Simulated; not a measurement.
# S4Cl4Nb2, a composed functional: a self-consistent calculation at fixed positions

Program: an electronic-structure code (development build), plane waves with its own PAW datasets. The cell is strained, with displaced atoms. It was generated, and needn't be a real material.

## Input

Lengths are in Å, energies in eV and positions fractional. Keys for the starting density, mixing and convergence are left out.

```yaml
crystal:
  lattice:
    - [-0.750192, 0.013132, 6.254521]
    - [-0.367472, -5.543689, 3.116519]
    - [5.948916, -0.002081, 3.136823]
  atoms:
    - { symbol: S, position: [0.853526, 0.028117, 0.302171] }
    - { symbol: S, position: [0.145054, 0.996739, 0.655886] }
    - { symbol: Cl, position: [0.478363, 0.555072, 0.245175] }
    - { symbol: Cl, position: [0.995534, 0.624356, 0.750333] }
    - { symbol: Cl, position: [0.579568, 0.393472, 0.764308] }
    - { symbol: Cl, position: [0.026846, 0.390387, 0.234637] }
    - { symbol: Nb, position: [0.121306, 0.73798, 0.040797] }
    - { symbol: Nb, position: [0.851726, 0.282679, 0.021903] }
    - { symbol: S, position: [0.625786, 0.982475, 0.156837] }
    - { symbol: S, position: [0.354208, 0.003367, 0.851646] }
kpoints:
  mp_grid: { grid: [4, 3, 3], shift: [0.5, 0.0, 0.0] }
magnetization:
  spin_polarized: false
scf:
  occupations: { method: methfessel_paxton, width: 0.0534 }
  lower_state_search: "off"
hamiltonian:
  pseudopotentials: { kind: paw }
  xc: { exchange: r2scan, correlation: pbesol }
basis:
  ecutwfc: 500
```

## Result

- Free energy: -17130.9102 eV per cell, -1713.0910 eV per atom (its zero depends on the PAW datasets)
- Energy extrapolated to zero smearing: -17130.9102 eV per cell
- Valence electrons: 78
- k-points at the start of the run: 18
- Spin: not polarised

Electrons near each atom are the smooth valence density's integral over a sphere (radii in Å: S 1.32, Cl 1.28, Nb 1.40). The spheres may overlap, only waves up to 11 Å⁻¹ are summed, and the values aren't ionic charges.

| Atom | Electrons |
|---|---|
| S 1 | 5.70 |
| S 2 | 5.21 |
| Cl 3 | 6.37 |
| Cl 4 | 6.23 |
| Cl 5 | 6.23 |
| Cl 6 | 6.33 |
| Nb 7 | 11.17 |
| Nb 8 | 11.40 |
| S 9 | 5.30 |
| S 10 | 5.29 |

Long-wave Fourier components of the smooth valence density, as the integral over the cell of the density times exp(-iG·r), in electrons:

| h k l | d, Å | Re | Im |
|---|---|---|---|
| 0 0 1 | 6.280 | 23.7 | -4.70 |
| 0 1 0 | 5.550 | -2.70 | -1.37 |
| 1 0 0 | 5.208 | 13.4 | 1.99 |
| 1 1 0 | 5.188 | 14.9 | -0.02 |
| 1 0 1 | 4.827 | 13.4 | 0.12 |
| 1 1 1 | 4.818 | 9.62 | -1.48 |
| 0 1 1 | 4.163 | -3.14 | 0.65 |
| 0 1 -1 | 4.154 | -0.88 | -1.16 |
| 1 0 -1 | 3.502 | 1.41 | 2.84 |
| 1 1 -1 | 3.493 | 3.79 | 1.74 |
| 1 0 2 | 3.167 | 6.76 | -5.92 |
| 1 1 2 | 3.167 | 7.44 | -4.26 |
| 0 0 2 | 3.140 | -7.07 | -6.45 |
| 1 -1 0 | 3.139 | -11.9 | -3.11 |

This state isn't known to be the ground state.
